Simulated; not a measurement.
# S3SeRb4Mn2, r2SCAN: a self-consistent calculation at fixed positions

Program: an electronic-structure code (development build), plane waves with its own PAW datasets. The cell is a crystal's, with a point defect. It was generated, and needn't be a real material.

## Input

Lengths are in Å, energies in eV and positions fractional. Keys for the starting density, mixing and convergence are left out.

```yaml
crystal:
  lattice:
    - [0.001248, -0.000314, 6.287294]
    - [7.131625, 0.037984, 0.001411]
    - [3.600244, 6.756684, -3.143269]
  atoms:
    - { symbol: S, position: [0.896237, 0.275868, 0.81675] }
    - { symbol: S, position: [0.102981, 0.711667, 0.190458] }
    - { symbol: Se, position: [0.580005, 0.094227, 0.180487] }
    - { symbol: S, position: [0.414547, 0.915708, 0.816483] }
    - { symbol: Rb, position: [0.127541, 0.20562, 0.285065] }
    - { symbol: Rb, position: [0.853026, 0.805582, 0.710782] }
    - { symbol: Rb, position: [0.31844, 0.497318, 0.692368] }
    - { symbol: Rb, position: [0.632839, 0.498025, 0.300906] }
    - { symbol: Mn, position: [0.251055, 0.02656, 0.973912] }
    - { symbol: Mn, position: [0.75769, 0.006316, 0.017256] }
kpoints:
  mp_grid: { grid: [3, 3, 3], shift: [0.0, 0.5, 0.0] }
magnetization:
  spin_polarized: false
scf:
  occupations: { method: fermi_dirac, width: 0.0797 }
  lower_state_search: "off"
hamiltonian:
  pseudopotentials: { kind: paw }
  xc: r2scan
total_charge: -2
basis:
  ecutwfc: 500
```

## Result

- Free energy: -29107.4551 eV per cell, -2910.7455 eV per atom (its zero depends on the PAW datasets)
- Energy extrapolated to zero smearing: -29107.3534 eV per cell
- Valence electrons: 102
- k-points at the start of the run: 14
- Spin: not polarised

Electrons near each atom are the smooth valence density's integral over a sphere (radii in Å: S 1.32, Se 1.40, Rb 1.40, Mn 1.40). The spheres may overlap, only waves up to 11 Å⁻¹ are summed, and the values aren't ionic charges.

| Atom | Electrons |
|---|---|
| S 1 | 5.42 |
| S 2 | 5.34 |
| Se 3 | 15.32 |
| S 4 | 5.40 |
| Rb 5 | 7.52 |
| Rb 6 | 7.50 |
| Rb 7 | 7.51 |
| Rb 8 | 7.51 |
| Mn 9 | 14.62 |
| Mn 10 | 14.59 |

Long-wave Fourier components of the smooth valence density, as its integral over the cell times exp(-iG·r), in electrons:

| h k l | d, Å | Re | Im |
|---|---|---|---|
| 0 0 1 | 6.737 | 31.6 | -8.10 |
| 0 1 1 | 6.331 | 23.4 | -10.8 |
| 0 1 0 | 6.276 | 31.7 | -8.83 |
| 1 0 -1 | 5.698 | -10.3 | -5.88 |
| 1 0 0 | 5.697 | -6.92 | 3.71 |
| 1 1 0 | 4.717 | -5.37 | 9.49 |
| 1 -1 -1 | 4.715 | -4.84 | -8.61 |
| 1 1 1 | 3.877 | 1.93 | 4.58 |
| 1 -1 -2 | 3.876 | -2.65 | -7.60 |
| 1 1 -1 | 3.852 | -8.96 | 1.31 |
| 1 -1 0 | 3.850 | -4.30 | 0.98 |
| 0 1 2 | 3.819 | 23.4 | -3.04 |
| 0 1 -1 | 3.783 | 41.6 | 0.29 |
| 1 0 -2 | 3.655 | -3.39 | -7.30 |

This state isn't known to be the ground state.
